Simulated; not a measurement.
# F3K2Ag, r2SCAN: a self-consistent calculation at fixed positions

Program: an electronic-structure code (development build), plane waves with its own PAW datasets. The system is an isolated atom, molecule or cluster in a periodic box.

## Input

Lengths are in Å, energies in eV and positions fractional. Keys for the starting density, mixing and convergence are left out.

```yaml
crystal:
  lattice:
    - [13.296484, 0.0, 0.0]
    - [0.0, 12.767016, 0.0]
    - [0.0, 0.0, 12.779231]
  atoms:
    - { symbol: F, position: [0.622240111, 0.393561569, 0.604998397], spin: 0.3333 }
    - { symbol: K, position: [0.384936457, 0.624259307, 0.624679569], spin: 0.3333 }
    - { symbol: F, position: [0.494569458, 0.511619695, 0.485174783], spin: 0.3333 }
    - { symbol: Ag, position: [0.634142137, 0.489419695, 0.491815544], spin: 0.3333 }
    - { symbol: F, position: [0.647839296, 0.580844299, 0.375320431], spin: 0.3333 }
    - { symbol: K, position: [0.352160704, 0.375740693, 0.418834743], spin: 0.3333 }
kpoints:
  mp_grid: { grid: [1, 1, 1], shift: [0.0, 0.0, 0.0] }
magnetization:
  spin_polarized: true
scf:
  occupations: { method: fermi_dirac, width: 0.0253 }
hamiltonian:
  pseudopotentials: { kind: paw }
  xc: r2scan
basis:
  ecutwfc: 500
```

## Result

- Free energy: -13115.7570 eV per cell, -2185.9595 eV per atom (its zero depends on the PAW datasets)
- Energy extrapolated to zero smearing: -13115.7569 eV per cell
- Valence electrons: 58
- k-points at the start of the run: 1
- Spin: collinear
- Total spin moment of the cell: about 0.0 μB

Electrons near each atom are the smooth valence density's integral over a sphere (radii in Å: F 0.96, K 1.40, Ag 1.40). The spheres may overlap, only waves up to 11 Å⁻¹ are summed, and the values aren't ionic charges. The spin moments are the program's own, from other spheres that don't overlap.

| Atom | Electrons | Spin moment, μB |
|---|---|---|
| F 1 | 6.73 | 0.05 |
| K 2 | 7.78 | -0.01 |
| F 3 | 6.76 | 0.10 |
| Ag 4 | 18.65 | 0.26 |
| F 5 | 6.73 | 0.06 |
| K 6 | 7.78 | -0.01 |

Long-wave Fourier components of the smooth valence density, as its integral over the cell times exp(-iG·r), in electrons:

| h k l | d, Å | Re | Im |
|---|---|---|---|
| 1 0 0 | 13.296 | -40.0 | 12.4 |
| 0 0 1 | 12.779 | -49.4 | -0.49 |
| 0 1 0 | 12.767 | -49.3 | -1.65 |
| 1 0 1 | 9.214 | 36.7 | -12.5 |
| 1 0 -1 | 9.214 | 32.1 | -11.0 |
| 1 1 0 | 9.209 | 34.8 | -13.1 |
| 1 -1 0 | 9.209 | 33.9 | -14.2 |
| 0 1 1 | 9.032 | 41.5 | 3.90 |
| 0 1 -1 | 9.032 | 44.0 | 1.29 |
| 1 1 1 | 7.471 | -31.5 | 19.7 |
| 1 1 -1 | 7.471 | -28.8 | 3.30 |
| 1 -1 1 | 7.471 | -33.0 | 5.52 |
| 1 -1 -1 | 7.471 | -26.8 | 22.5 |
| 2 0 0 | 6.648 | 1.88 | -15.7 |

This state isn't known to be the ground state.
